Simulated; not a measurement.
# Ge2Gd4, a composed functional: a self-consistent calculation at fixed positions

Program: an electronic-structure code (development build), plane waves with its own PAW datasets. The cell is a known structure type with other elements put in, at an estimated volume. It was generated, and needn't be a real material.

## Input

Lengths are in Å, energies in eV and positions fractional. Keys for the starting density, mixing and convergence are left out.

```yaml
crystal:
  lattice:
    - [5.23416201, 0.0, 0.0]
    - [-2.61708101, 4.53292168, 0.0]
    - [0.0, 0.0, 6.53279141]
  atoms:
    - { symbol: Ge, position: [0.3333, 0.6667, 0.25], spin: 0.0 }
    - { symbol: Ge, position: [0.6666, 0.3333, 0.75], spin: 0.0 }
    - { symbol: Gd, position: [0.3333, 0.6667, 0.75], spin: 7.0 }
    - { symbol: Gd, position: [0.6666, 0.3333, 0.25], spin: -7.0 }
    - { symbol: Gd, position: [0.0, 0.0, 0.0], spin: 7.0 }
    - { symbol: Gd, position: [0.0, 0.0, 0.5], spin: -7.0 }
kpoints:
  mp_grid: { grid: [2, 2, 2], shift: [0, 0, 0] }
magnetization:
  spin_polarized: true
scf:
  occupations: { method: fermi_dirac }
hamiltonian:
  pseudopotentials: { kind: paw }
  xc:
    exchange: pbe
    correlation: pbe
    exx: { coeff: 0.326, omega: 0.313 }
basis:
  ecutwfc: 420
```

## Result

The hybrid ran on the mesh above. Its free energy and density were then corrected to a 4×4×3 mesh, by adding the change that a PBE run showed between the two meshes.

- Free energy: -45939.4128 eV per cell, -7656.5688 eV per atom (its zero depends on the PAW datasets)
- Valence electrons: 100
- k-points at the start of the run: 8
- Spin: collinear
- Total spin moment of the cell: about -31.3 μB

Electrons near each atom are the smooth valence density's integral over a sphere (radii in Å: Ge 1.40, Gd 1.40). The spheres may overlap, only waves up to 11 Å⁻¹ are summed, and the values aren't ionic charges. The spin moments are the program's own, from other spheres that don't overlap.

| Atom | Electrons | Spin moment, μB |
|---|---|---|
| Ge 1 | 12.87 | 0.17 |
| Ge 2 | 12.87 | 0.17 |
| Gd 3 | 15.72 | -7.37 |
| Gd 4 | 15.72 | -7.37 |
| Gd 5 | 15.71 | -7.54 |
| Gd 6 | 15.71 | -7.54 |

Long-wave Fourier components of the smooth valence density, as its integral over the cell times exp(-iG·r), in electrons:

| h k l | d, Å | Re | Im |
|---|---|---|---|
| 0 1 0 | 4.533 | 1.93 | 0.00 |
| 1 -1 0 | 4.533 | 1.91 | -0.01 |
| 1 0 0 | 4.533 | 1.91 | -0.01 |
| 0 1 1 | 3.724 | -2.28 | 0.00 |
| 0 1 -1 | 3.724 | 2.28 | 0.00 |
| 1 -1 1 | 3.724 | -2.28 | 0.00 |
| 1 -1 -1 | 3.724 | 2.28 | 0.00 |
| 1 0 1 | 3.724 | 2.28 | 0.00 |
| 1 0 -1 | 3.724 | -2.28 | 0.00 |
| 0 0 2 | 3.266 | -20.5 | 0.00 |
| 0 1 2 | 2.650 | 36.5 | 0.00 |
| 0 1 -2 | 2.650 | 36.5 | 0.00 |
| 1 -1 2 | 2.650 | 36.5 | 0.01 |
| 1 -1 -2 | 2.650 | 36.5 | 0.01 |

This state isn't known to be the ground state.
